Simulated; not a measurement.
# SrSn2P2, r2SCAN: a self-consistent calculation at fixed positions

Program: an electronic-structure code (development build), plane waves with its own PAW datasets. The cell is a known structure type with other elements put in, at an estimated volume, with no exact symmetry. It was generated, and needn't be a real material.

## Input

Lengths are in Å, energies in eV and positions fractional. Keys for the starting density, mixing and convergence are left out.

```yaml
crystal:
  lattice:
    - [2.07166538, 3.51391768, 0.00718116]
    - [-2.0187777, 3.48338286, -0.01513004]
    - [0.02965007, -2.34215916, 8.52029828]
  atoms:
    - { symbol: Sr, position: [0.983891, 0.026315, 0.985717] }
    - { symbol: Sn, position: [0.220025, 0.20106, 0.622962] }
    - { symbol: Sn, position: [0.790972, 0.787509, 0.380345] }
    - { symbol: P, position: [0.403174, 0.386122, 0.224633] }
    - { symbol: P, position: [0.583254, 0.592871, 0.754257] }
kpoints:
  mp_grid: { grid: [5, 5, 2], shift: [0.0, 0.0, 0.0] }
magnetization:
  spin_polarized: false
scf:
  occupations: { method: fermi_dirac }
  lower_state_search: "off"
hamiltonian:
  pseudopotentials: { kind: paw }
  xc: r2scan
basis:
  ecutwfc: 500
```

## Result

- Free energy: -17153.4464 eV per cell, -3430.6893 eV per atom (its zero depends on the PAW datasets)
- Energy extrapolated to zero smearing: -17153.4410 eV per cell
- Valence electrons: 48
- k-points at the start of the run: 26
- Spin: not polarised

Electrons near each atom are the smooth valence density's integral over a sphere (radii in Å: Sr 1.40, Sn 1.40, P 1.39). The spheres may overlap, only waves up to 11 Å⁻¹ are summed, and the values aren't ionic charges.

| Atom | Electrons |
|---|---|
| Sr 1 | 8.06 |
| Sn 2 | 12.31 |
| Sn 3 | 12.21 |
| P 4 | 4.52 |
| P 5 | 4.63 |

Long-wave Fourier components of the smooth valence density, as its integral over the cell times exp(-iG·r), in electrons:

| h k l | d, Å | Re | Im |
|---|---|---|---|
| 0 0 1 | 8.517 | -9.06 | 1.01 |
| 0 0 2 | 4.259 | 1.37 | 0.31 |
| 1 0 0 | 3.524 | 5.36 | 0.23 |
| 0 1 0 | 3.470 | 6.39 | -0.98 |
| 1 1 -1 | 3.467 | 6.63 | -0.95 |
| 1 0 -1 | 3.417 | -7.58 | 0.38 |
| 0 1 -1 | 3.392 | -7.83 | -2.03 |
| 1 1 0 | 3.372 | -8.93 | -0.22 |
| 1 0 1 | 3.117 | 10.8 | 0.27 |
| 1 1 -2 | 3.071 | 9.67 | -0.95 |
| 0 1 1 | 3.061 | 9.82 | -0.51 |
| 0 1 -2 | 2.907 | 22.7 | -0.83 |
| 1 0 -2 | 2.906 | 23.2 | -0.84 |
| 1 1 1 | 2.884 | 22.8 | 0.55 |

This state isn't known to be the ground state.
